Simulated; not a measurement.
# Ca2H2Br2O3TiLa, r2SCAN: a self-consistent calculation at fixed positions

Program: an electronic-structure code (development build), plane waves with its own PAW datasets. The cell is a stack of two films. It was generated, and needn't be a real material.

## Input

Lengths are in Å, energies in eV and positions fractional. Keys for the starting density, mixing and convergence are left out.

```yaml
crystal:
  lattice:
    - [3.797692, -0.011637, 0.002344]
    - [-0.011637, 3.772538, -0.001789]
    - [0.007695, -0.005872, 12.391329]
  atoms:
    - { symbol: Ca, position: [0.719511, 0.044743, 0.402932] }
    - { symbol: Ca, position: [0.235539, 0.599992, 0.220793] }
    - { symbol: H, position: [0.666113, 0.548799, 0.294094] }
    - { symbol: H, position: [0.184627, 0.090236, 0.309782] }
    - { symbol: Br, position: [0.702756, 0.044689, 0.108005] }
    - { symbol: Br, position: [0.195383, 0.545489, 0.50156] }
    - { symbol: O, position: [0.784657, 0.393919, 0.895673] }
    - { symbol: O, position: [0.342998, 0.477866, 0.720078] }
    - { symbol: O, position: [0.799794, 0.933548, 0.72467] }
    - { symbol: Ti, position: [0.82269, 0.399303, 0.730005] }
    - { symbol: La, position: [0.300963, 0.908425, 0.89031] }
kpoints:
  mp_grid: { grid: [5, 5, 2], shift: [0.5, 0.5, 0.0] }
magnetization:
  spin_polarized: false
scf:
  occupations: { method: gaussian, width: 0.0422 }
  lower_state_search: "off"
hamiltonian:
  pseudopotentials: { kind: paw }
  xc: r2scan
basis:
  ecutwfc: 500
```

## Result

- Free energy: -19750.7743 eV per cell, -1795.5249 eV per atom (its zero depends on the PAW datasets)
- Energy extrapolated to zero smearing: -19750.7703 eV per cell
- Valence electrons: 77
- k-points at the start of the run: 26
- Spin: not polarised

Electrons near each atom are the smooth valence density's integral over a sphere (radii in Å: Ca 1.40, H 0.66, Br 1.40, O 0.95, Ti 1.40, La 1.40). The spheres may overlap, only waves up to 11 Å⁻¹ are summed, and the values aren't ionic charges.

| Atom | Electrons |
|---|---|
| Ca 1 | 8.49 |
| Ca 2 | 8.60 |
| H 3 | 0.73 |
| H 4 | 0.72 |
| Br 5 | 6.20 |
| Br 6 | 6.19 |
| O 7 | 5.66 |
| O 8 | 5.76 |
| O 9 | 5.80 |
| Ti 10 | 12.16 |
| La 11 | 8.14 |

Long-wave Fourier components of the smooth valence density, as its integral over the cell times exp(-iG·r), in electrons:

| h k l | d, Å | Re | Im |
|---|---|---|---|
| 0 0 1 | 12.391 | 0.92 | 12.5 |
| 0 0 2 | 6.196 | -17.4 | 7.59 |
| 0 0 3 | 4.130 | -3.12 | -10.7 |
| 1 0 0 | 3.798 | 1.21 | 7.70 |
| 0 1 0 | 3.772 | -5.65 | -1.84 |
| 1 0 1 | 3.632 | -9.71 | 2.44 |
| 1 0 -1 | 3.630 | 6.33 | -3.39 |
| 0 1 -1 | 3.610 | -3.69 | 7.52 |
| 0 1 1 | 3.608 | 7.14 | -6.63 |
| 1 0 2 | 3.240 | -5.17 | -2.75 |
| 1 0 -2 | 3.236 | 1.10 | -0.79 |
| 0 1 -2 | 3.224 | 8.13 | -6.09 |
| 0 1 2 | 3.221 | 11.9 | 5.81 |
| 0 0 4 | 3.098 | 6.23 | 18.2 |

This state isn't known to be the ground state.
